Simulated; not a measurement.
# Pr2Hg4, r2SCAN with spin-orbit coupling: a self-consistent calculation at fixed positions

Program: an electronic-structure code (development build), plane waves with its own PAW datasets. The cell is a known structure type with other elements put in, at an estimated volume. It was generated, and needn't be a real material.

## Input

Lengths are in Å, energies in eV and positions fractional. Keys for the starting density, mixing and convergence are left out.

```yaml
crystal:
  lattice:
    - [2.549556, 4.415964, 0.0]
    - [7.648668, -4.415964, 0.0]
    - [0.0, 0.0, 3.300627]
  atoms:
    - { symbol: Pr, position: [0.0, 0.0, 0.0], spin: 2, spin_axis: [0.5, 0.86603, 0.0] }
    - { symbol: Pr, position: [0.5, 0.5, 0.0], spin: 2, spin_axis: [0.5, 0.86603, 0.0] }
    - { symbol: Hg, position: [0.0, 0.3333, 0.5] }
    - { symbol: Hg, position: [0.5, 0.8333, 0.5] }
    - { symbol: Hg, position: [0.49995, 0.16665, 0.5] }
    - { symbol: Hg, position: [0.99995, 0.66665, 0.5] }
kpoints:
  mp_grid: { grid: [4, 2, 5], shift: [0.0, 0.0, 0.0] }
magnetization:
  noncollinear: true
  spin_orbit: true
scf:
  occupations: { method: methfessel_paxton, width: 0.0359 }
hamiltonian:
  pseudopotentials: { kind: paw_fr }
  xc: r2scan
basis:
  ecutwfc: 500
```

## Result

- Free energy: -69082.2045 eV per cell, -11513.7007 eV per atom (its zero depends on the PAW datasets)
- Energy extrapolated to zero smearing: -69082.2044 eV per cell
- Valence electrons: 106
- k-points at the start of the run: 30
- Spin: spinor wavefunctions
- Total spin moment of the cell: about (2.7, 4.6, 0.0) μB

Electrons near each atom are the smooth valence density's integral over a sphere (radii in Å: Pr 1.40, Hg 1.40). The spheres may overlap, only waves up to 11 Å⁻¹ are summed, and the values aren't ionic charges. The spin moments are the program's own, under a smooth weight round each atom that overlaps its neighbours', so an atom can show some of a neighbour's spin and they needn't add up to the total.

| Atom | Electrons | Spin moment (x, y, z), μB |
|---|---|---|
| Pr 1 | 10.46 | 1.10, 1.90, 0.00 |
| Pr 2 | 10.46 | 1.10, 1.90, 0.00 |
| Hg 3 | 18.69 | 0.00, 0.01, 0.00 |
| Hg 4 | 18.69 | 0.00, 0.01, 0.00 |
| Hg 5 | 18.69 | 0.00, 0.01, 0.00 |
| Hg 6 | 18.69 | 0.00, 0.01, 0.00 |

Long-wave Fourier components of the smooth valence density, as its integral over the cell times exp(-iG·r), in electrons:

| h k l | d, Å | Re | Im |
|---|---|---|---|
| 1 -1 0 | 4.416 | -14.9 | 0.00 |
| 0 2 0 | 4.416 | -14.9 | -0.01 |
| 1 1 0 | 4.416 | -14.9 | -0.01 |
| 0 0 1 | 3.301 | -41.3 | 0.00 |
| 1 -1 1 | 2.644 | 31.4 | 0.00 |
| 1 -1 -1 | 2.644 | 31.4 | 0.00 |
| 0 2 1 | 2.644 | 31.4 | 0.01 |
| 0 2 -1 | 2.644 | 31.4 | 0.01 |
| 1 1 1 | 2.644 | 31.4 | 0.01 |
| 1 1 -1 | 2.644 | 31.4 | 0.01 |
| 1 -3 0 | 2.550 | 51.3 | -0.01 |
| 2 0 0 | 2.550 | 51.3 | 0.01 |
| 1 3 0 | 2.550 | 51.3 | 0.03 |
| 2 -2 0 | 2.208 | -11.3 | 0.00 |

This state isn't known to be the ground state. An open f shell has many self-consistent states, and a run often ends in a higher one.
